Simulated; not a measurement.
# PrTe, a composed functional: a self-consistent calculation at fixed positions

Program: an electronic-structure code (development build), plane waves with its own PAW datasets. The cell matches entry 1541614 of the Crystallography Open Database, at 1.008 times its volume per atom.

## Input

Lengths are in Å, energies in eV and positions fractional. Keys for the starting density, mixing and convergence are left out.

```yaml
crystal:
  lattice:
    - [0.0, 3.169211, 3.169211]
    - [3.169211, 0.0, 3.169211]
    - [3.169211, 3.169211, 0.0]
  atoms:
    - { symbol: Pr, position: [0.0, 0.0, 0.0] }
    - { symbol: Te, position: [0.5, 0.5, 0.5] }
kpoints:
  mp_grid: { grid: [3, 3, 3], shift: [0, 0, 0] }
magnetization:
  spin_polarized: false
scf:
  occupations: { method: gaussian, width: 0.0447 }
hamiltonian:
  pseudopotentials: { kind: paw }
  xc:
    exchange: pbe
    correlation: pbe
    exx: { coeff: 0.155, omega: 0.328 }
basis:
  ecutwfc: 420
```

## Result

The hybrid ran on the mesh above. Its free energy and density were then corrected to a 5×5×5 mesh, by adding the change that a PBE run showed between the two meshes.

- Free energy: -13920.6812 eV per cell, -6960.3406 eV per atom (its zero depends on the PAW datasets)
- Valence electrons: 29
- Spin: not polarised

Electrons near each atom are the smooth valence density's integral over a sphere (radii in Å: Pr 1.40, Te 1.40). The spheres may overlap, only waves up to 11 Å⁻¹ are summed, and the values aren't ionic charges.

| Atom | Electrons |
|---|---|
| Pr 1 | 10.40 |
| Te 2 | 14.27 |

Long-wave Fourier components of the smooth valence density, as its integral over the cell times exp(-iG·r), in electrons:

| h k l | d, Å | Re | Im |
|---|---|---|---|
| 0 0 1 | 3.659 | -3.90 | 0.00 |
| 0 1 0 | 3.659 | -3.90 | 0.00 |
| 1 0 0 | 3.659 | -3.90 | 0.00 |
| 1 1 1 | 3.659 | -3.90 | 0.00 |
| 0 1 1 | 3.169 | 15.8 | 0.00 |
| 1 0 1 | 3.169 | 15.8 | 0.00 |
| 1 1 0 | 3.169 | 15.9 | 0.00 |
| 0 1 -1 | 2.241 | 10.2 | 0.00 |
| 1 0 -1 | 2.241 | 10.2 | 0.00 |
| 1 1 2 | 2.241 | 10.2 | 0.00 |
| 1 2 1 | 2.241 | 10.2 | 0.00 |
| 1 -1 0 | 2.241 | 10.2 | 0.00 |
| 2 1 1 | 2.241 | 10.2 | 0.00 |
| 0 1 2 | 1.911 | -3.44 | 0.00 |

A later search on this cell and these settings reached a lower state, so the state above isn't the ground state.
